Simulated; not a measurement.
# F2, PBE: a self-consistent calculation at fixed positions

Program: an electronic-structure code (development build), plane waves with its own PAW datasets. The cell is a known structure type with other elements put in, then strained and with its atoms displaced. It was generated, and needn't be a real material.

## Input

Lengths are in Å, energies in eV and positions fractional. Keys for the starting density, mixing and convergence are left out.

```yaml
crystal:
  lattice:
    - [2.266892, -0.009164, -0.053364]
    - [-1.141383, 2.024542, 0.036237]
    - [-0.085328, 0.017642, 3.647801]
  atoms:
    - { symbol: F, position: [0.338638, 0.665772, 0.226189] }
    - { symbol: F, position: [0.689483, 0.326384, 0.753299] }
kpoints:
  mp_grid: { grid: [9, 9, 5], shift: [0.0, 0.0, 0.5] }
magnetization:
  spin_polarized: false
scf:
  occupations: { method: fermi_dirac }
  lower_state_search: "off"
hamiltonian:
  pseudopotentials: { kind: paw }
  xc: pbe
basis:
  ecutwfc: 420
```

## Result

- Free energy: -1608.9169 eV per cell, -804.4584 eV per atom (its zero depends on the PAW datasets)
- Energy extrapolated to zero smearing: -1608.8441 eV per cell
- Valence electrons: 14
- k-points at the start of the run: 203
- Spin: not polarised

Electrons near each atom are the smooth valence density's integral over a sphere (radii in Å: F 0.96). The spheres may overlap, only waves up to 11 Å⁻¹ are summed, and the values aren't ionic charges.

| Atom | Electrons |
|---|---|
| F 1 | 6.32 |
| F 2 | 6.32 |

Long-wave Fourier components of the smooth valence density, as its integral over the cell times exp(-iG·r), in electrons:

| h k l | d, Å | Re | Im |
|---|---|---|---|
| 0 0 1 | 3.645 | 0.97 | 0.06 |
| 0 1 0 | 2.020 | -3.75 | -0.09 |
| 1 -1 0 | 1.982 | -4.25 | 0.48 |
| 1 0 0 | 1.969 | -3.41 | 0.30 |
| 0 0 2 | 1.822 | -6.79 | -0.88 |
| 1 -1 -1 | 1.776 | -5.72 | 1.03 |
| 0 1 1 | 1.774 | 5.52 | 0.49 |
| 0 1 -1 | 1.760 | -6.03 | 0.24 |
| 1 0 -1 | 1.759 | 5.55 | -0.85 |
| 1 -1 1 | 1.709 | 4.94 | -0.24 |
| 1 0 1 | 1.707 | -5.92 | 0.14 |
| 1 -1 -2 | 1.373 | 1.77 | -0.44 |
| 1 0 -2 | 1.362 | 2.54 | -0.56 |
| 0 1 2 | 1.359 | 2.69 | 0.42 |

This state isn't known to be the ground state.
